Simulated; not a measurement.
# Sb2FeCe6, a composed functional: a self-consistent calculation at fixed positions

Program: an electronic-structure code (development build), plane waves with its own PAW datasets. The cell is a known structure type with other elements put in, then strained and with its atoms displaced. It was generated, and needn't be a real material.

## Input

Lengths are in Å, energies in eV and positions fractional. Keys for the starting density, mixing and convergence are left out.

```yaml
crystal:
  lattice:
    - [4.243207, 7.173089, 0.033228]
    - [-4.080277, 7.079022, 0.029182]
    - [0.002064, 0.018379, 4.187798]
  atoms:
    - { symbol: Sb, position: [0.350458, 0.321698, 0.013468] }
    - { symbol: Sb, position: [0.677829, 0.637755, 0.979344] }
    - { symbol: Fe, position: [0.992486, 0.012599, 0.499461] }
    - { symbol: Ce, position: [0.582387, 0.409249, 0.522505] }
    - { symbol: Ce, position: [0.418418, 0.990384, 0.466604] }
    - { symbol: Ce, position: [0.005712, 0.605948, 0.582985] }
    - { symbol: Ce, position: [0.244629, 0.773002, 0.993264] }
    - { symbol: Ce, position: [0.776412, 0.005703, 0.987052] }
    - { symbol: Ce, position: [0.002951, 0.23934, 0.998674] }
kpoints:
  mp_grid: { grid: [3, 3, 4], shift: [0.5, 0.5, 0.0] }
magnetization:
  spin_polarized: false
scf:
  occupations: { method: fermi_dirac }
  lower_state_search: standard
hamiltonian:
  pseudopotentials: { kind: paw }
  xc: { exchange: r2scan, correlation: pbesol }
basis:
  ecutwfc: 500
```

## Result

- Free energy: -57109.7290 eV per cell, -6345.5254 eV per atom (its zero depends on the PAW datasets)
- Energy extrapolated to zero smearing: -57109.2800 eV per cell
- Valence electrons: 118
- k-points at the start of the run: 19
- Spin: not polarised

Electrons near each atom are the smooth valence density's integral over a sphere (radii in Å: Sb 1.40, Fe 1.40, Ce 1.40). The spheres may overlap, only waves up to 11 Å⁻¹ are summed, and the values aren't ionic charges.

| Atom | Electrons |
|---|---|
| Sb 1 | 13.34 |
| Sb 2 | 13.36 |
| Fe 3 | 15.76 |
| Ce 4 | 9.37 |
| Ce 5 | 9.33 |
| Ce 6 | 9.35 |
| Ce 7 | 9.45 |
| Ce 8 | 9.49 |
| Ce 9 | 9.46 |

Long-wave Fourier components of the smooth valence density, as its integral over the cell times exp(-iG·r), in electrons:

| h k l | d, Å | Re | Im |
|---|---|---|---|
| 1 0 0 | 7.258 | 5.78 | 1.33 |
| 1 1 0 | 7.125 | 9.73 | -0.68 |
| 0 1 0 | 7.116 | 6.20 | -2.14 |
| 0 0 1 | 4.188 | 10.1 | 4.49 |
| 2 1 0 | 4.166 | 20.7 | 1.71 |
| 1 -1 0 | 4.161 | 21.1 | -3.86 |
| 1 2 0 | 4.085 | 21.8 | -0.09 |
| 1 0 1 | 3.635 | -14.0 | 3.63 |
| 2 0 0 | 3.629 | 9.63 | 3.82 |
| 1 1 1 | 3.624 | -12.3 | -1.38 |
| 1 0 -1 | 3.619 | -7.90 | -3.18 |
| 0 1 1 | 3.615 | -16.6 | -5.42 |
| 0 1 -1 | 3.603 | -10.0 | 3.25 |
| 1 1 -1 | 3.596 | -10.2 | -0.97 |

This state isn't known to be the ground state.
